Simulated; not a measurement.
# Tl3BO3, r2SCAN with spin-orbit coupling: a self-consistent calculation at fixed positions

Program: an electronic-structure code (development build), plane waves with its own PAW datasets. The cell is a known structure type with other elements put in, at an estimated volume. It was generated, and needn't be a real material.

## Input

Lengths are in Å, energies in eV and positions fractional. Keys for the starting density, mixing and convergence are left out.

```yaml
crystal:
  lattice:
    - [5.455138, 3.149526, 1.245405]
    - [-5.455138, 3.149526, 1.245405]
    - [0.0, -6.299051, 1.245405]
  atoms:
    - { symbol: Tl, position: [0.5005, 0.4995, 0.0] }
    - { symbol: Tl, position: [0.0, 0.5005, 0.4995] }
    - { symbol: Tl, position: [0.4995, 0.0, 0.5005] }
    - { symbol: B, position: [0.0, 0.0, 0.0] }
    - { symbol: O, position: [0.862, 0.138, 0.0] }
    - { symbol: O, position: [0.0, 0.862, 0.138] }
    - { symbol: O, position: [0.138, 0.0, 0.862] }
kpoints:
  mp_grid: { grid: [5, 5, 5], shift: [0.0, 0.0, 0.0] }
magnetization:
  noncollinear: true
  spin_orbit: true
scf:
  occupations: { method: fermi_dirac }
hamiltonian:
  pseudopotentials: { kind: paw_fr }
  xc: r2scan
basis:
  ecutwfc: 500
```

## Result

- Free energy: -36138.4878 eV per cell, -5162.6411 eV per atom (its zero depends on the PAW datasets)
- Energy extrapolated to zero smearing: -36138.4757 eV per cell
- Valence electrons: 60
- k-points at the start of the run: 19
- Spin: spinor wavefunctions, with every site's spin moment under 0.01 μB

Electrons near each atom are the smooth valence density's integral over a sphere (radii in Å: Tl 1.40, B 1.15, O 0.95). The spheres may overlap, only waves up to 11 Å⁻¹ are summed, and the values aren't ionic charges.

| Atom | Electrons |
|---|---|
| Tl 1 | 11.24 |
| Tl 2 | 11.24 |
| Tl 3 | 11.24 |
| B 4 | 3.89 |
| O 5 | 5.73 |
| O 6 | 5.73 |
| O 7 | 5.73 |

Long-wave Fourier components of the smooth valence density, as the integral over the cell of the density times exp(-iG·r), in electrons:

| h k l | d, Å | Re | Im |
|---|---|---|---|
| 0 1 -1 | 5.455 | -1.92 | -3.04 |
| 1 0 -1 | 5.455 | -1.92 | 3.04 |
| 1 -1 0 | 5.455 | -1.92 | -3.04 |
| 0 1 0 | 3.474 | 4.76 | 0.00 |
| 1 0 0 | 3.474 | 4.76 | 0.00 |
| 0 0 1 | 3.474 | 4.76 | 0.00 |
| 1 -2 1 | 3.150 | -9.51 | 0.00 |
| 2 -1 -1 | 3.150 | -9.51 | 0.00 |
| 1 1 -2 | 3.150 | -9.51 | 0.00 |
| 1 1 -1 | 2.930 | 24.4 | 0.00 |
| 1 -1 1 | 2.930 | 24.4 | 0.00 |
| 1 -1 -1 | 2.930 | 24.4 | 0.00 |
| 0 2 -2 | 2.728 | 14.1 | -9.71 |
| 2 0 -2 | 2.728 | 14.1 | 9.71 |

This state isn't known to be the ground state.
